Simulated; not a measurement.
# SnCa3Cl3, r2SCAN: a self-consistent calculation at fixed positions

Program: an electronic-structure code (development build), plane waves with its own PAW datasets. The cell is a known structure type with other elements put in, then strained and with its atoms displaced. It was generated, and needn't be a real material.

## Input

Lengths are in Å, energies in eV and positions fractional. Keys for the starting density, mixing and convergence are left out.

```yaml
crystal:
  lattice:
    - [5.96528, 0.035723, 0.063223]
    - [0.035723, 5.839055, -0.009211]
    - [0.063223, -0.009211, 5.671415]
  atoms:
    - { symbol: Sn, position: [0.981085, 0.989018, 0.991919] }
    - { symbol: Ca, position: [0.517933, 0.985363, 0.98278] }
    - { symbol: Ca, position: [0.979303, 0.492307, 0.984965] }
    - { symbol: Ca, position: [0.965574, 0.021087, 0.494257] }
    - { symbol: Cl, position: [0.013167, 0.499009, 0.508415] }
    - { symbol: Cl, position: [0.483281, 0.963461, 0.467224] }
    - { symbol: Cl, position: [0.484538, 0.525048, 0.011829] }
kpoints:
  mp_grid: { grid: [3, 3, 3], shift: [0.5, 0.0, 0.5] }
magnetization:
  spin_polarized: false
scf:
  occupations: { method: fermi_dirac }
  lower_state_search: "off"
hamiltonian:
  pseudopotentials: { kind: paw }
  xc: r2scan
basis:
  ecutwfc: 500
```

## Result

- Free energy: -14766.4235 eV per cell, -2109.4891 eV per atom (its zero depends on the PAW datasets)
- Energy extrapolated to zero smearing: -14766.3606 eV per cell
- Valence electrons: 65
- k-points at the start of the run: 14
- Spin: not polarised

Electrons near each atom are the smooth valence density's integral over a sphere (radii in Å: Sn 1.40, Ca 1.40, Cl 1.28). The spheres may overlap, only waves up to 11 Å⁻¹ are summed, and the values aren't ionic charges.

| Atom | Electrons |
|---|---|
| Sn 1 | 12.61 |
| Ca 2 | 8.46 |
| Ca 3 | 8.45 |
| Ca 4 | 8.47 |
| Cl 5 | 6.25 |
| Cl 6 | 6.24 |
| Cl 7 | 6.24 |

Long-wave Fourier components of the smooth valence density, as its integral over the cell times exp(-iG·r), in electrons:

| h k l | d, Å | Re | Im |
|---|---|---|---|
| 1 0 0 | 5.964 | 14.1 | 3.49 |
| 0 1 0 | 5.839 | 14.0 | 2.37 |
| 0 0 1 | 5.670 | 14.2 | 0.62 |
| 1 1 0 | 4.198 | -1.19 | -0.12 |
| 1 0 1 | 4.155 | -1.66 | 3.77 |
| 1 -1 0 | 4.147 | -1.70 | 6.14 |
| 0 1 -1 | 4.075 | -1.22 | 2.17 |
| 1 0 -1 | 4.065 | -1.00 | 0.03 |
| 0 1 1 | 4.061 | -0.85 | 1.13 |
| 1 1 1 | 3.395 | 2.47 | 0.25 |
| 1 -1 1 | 3.376 | 3.41 | -1.36 |
| 1 1 -1 | 3.353 | 2.95 | 1.68 |
| 1 -1 -1 | 3.320 | 3.04 | -0.06 |
| 2 0 0 | 2.982 | 34.2 | 5.40 |

This state isn't known to be the ground state.
